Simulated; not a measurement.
# Au2O4Cs2, r2SCAN: a self-consistent calculation at fixed positions

Program: an electronic-structure code (development build), plane waves with its own PAW datasets. The cell is a known structure type with other elements put in, at an estimated volume. It was generated, and needn't be a real material.

## Input

Lengths are in Å, energies in eV and positions fractional. Keys for the starting density, mixing and convergence are left out.

```yaml
crystal:
  lattice:
    - [5.402438, 0.0, 0.0]
    - [2.701219, -6.308019, 0.0]
    - [0.0, 0.0, -5.619778]
  atoms:
    - { symbol: Au, position: [0.0, 0.0, 0.75] }
    - { symbol: Au, position: [0.0, 0.0, 0.25] }
    - { symbol: O, position: [0.103, 0.794, 0.0] }
    - { symbol: O, position: [0.897, 0.206, 0.5] }
    - { symbol: O, position: [0.897, 0.206, 0.0] }
    - { symbol: O, position: [0.103, 0.794, 0.5] }
    - { symbol: Cs, position: [0.319, 0.362, 0.75] }
    - { symbol: Cs, position: [0.681, 0.638, 0.25] }
kpoints:
  mp_grid: { grid: [4, 3, 3], shift: [0.0, 0.5, 0.0] }
magnetization:
  spin_polarized: false
scf:
  occupations: { method: fermi_dirac }
  lower_state_search: "off"
hamiltonian:
  pseudopotentials: { kind: paw }
  xc: r2scan
basis:
  ecutwfc: 500
```

## Result

- Free energy: -39968.9789 eV per cell, -4996.1224 eV per atom (its zero depends on the PAW datasets)
- Energy extrapolated to zero smearing: -39968.9789 eV per cell
- Valence electrons: 80
- k-points at the start of the run: 14
- Spin: not polarised

Electrons near each atom are the smooth valence density's integral over a sphere (radii in Å: Au 1.40, O 0.95, Cs 1.40). The spheres may overlap, only waves up to 11 Å⁻¹ are summed, and the values aren't ionic charges.

| Atom | Electrons |
|---|---|
| Au 1 | 18.79 |
| Au 2 | 18.79 |
| O 3 | 5.78 |
| O 4 | 5.78 |
| O 5 | 5.78 |
| O 6 | 5.78 |
| Cs 7 | 6.69 |
| Cs 8 | 6.69 |

Long-wave Fourier components of the smooth valence density, as its integral over the cell times exp(-iG·r), in electrons:

| h k l | d, Å | Re | Im |
|---|---|---|---|
| 0 1 0 | 6.308 | 30.9 | 0.00 |
| 1 0 0 | 4.966 | 43.9 | 0.00 |
| 1 1 0 | 4.966 | 43.9 | 0.00 |
| 0 1 1 | 4.196 | 7.60 | 0.00 |
| 0 1 -1 | 4.196 | -7.60 | 0.00 |
| 1 0 1 | 3.721 | 7.82 | 0.00 |
| 1 0 -1 | 3.721 | -7.82 | 0.00 |
| 1 1 1 | 3.721 | -7.82 | 0.00 |
| 1 1 -1 | 3.721 | 7.82 | 0.00 |
| 1 2 0 | 3.318 | 24.9 | 0.00 |
| 1 -1 0 | 3.318 | 24.9 | 0.00 |
| 0 2 0 | 3.154 | 7.07 | 0.00 |
| 1 2 1 | 2.857 | 1.44 | 0.00 |
| 1 2 -1 | 2.857 | -1.44 | 0.00 |

This state isn't known to be the ground state.
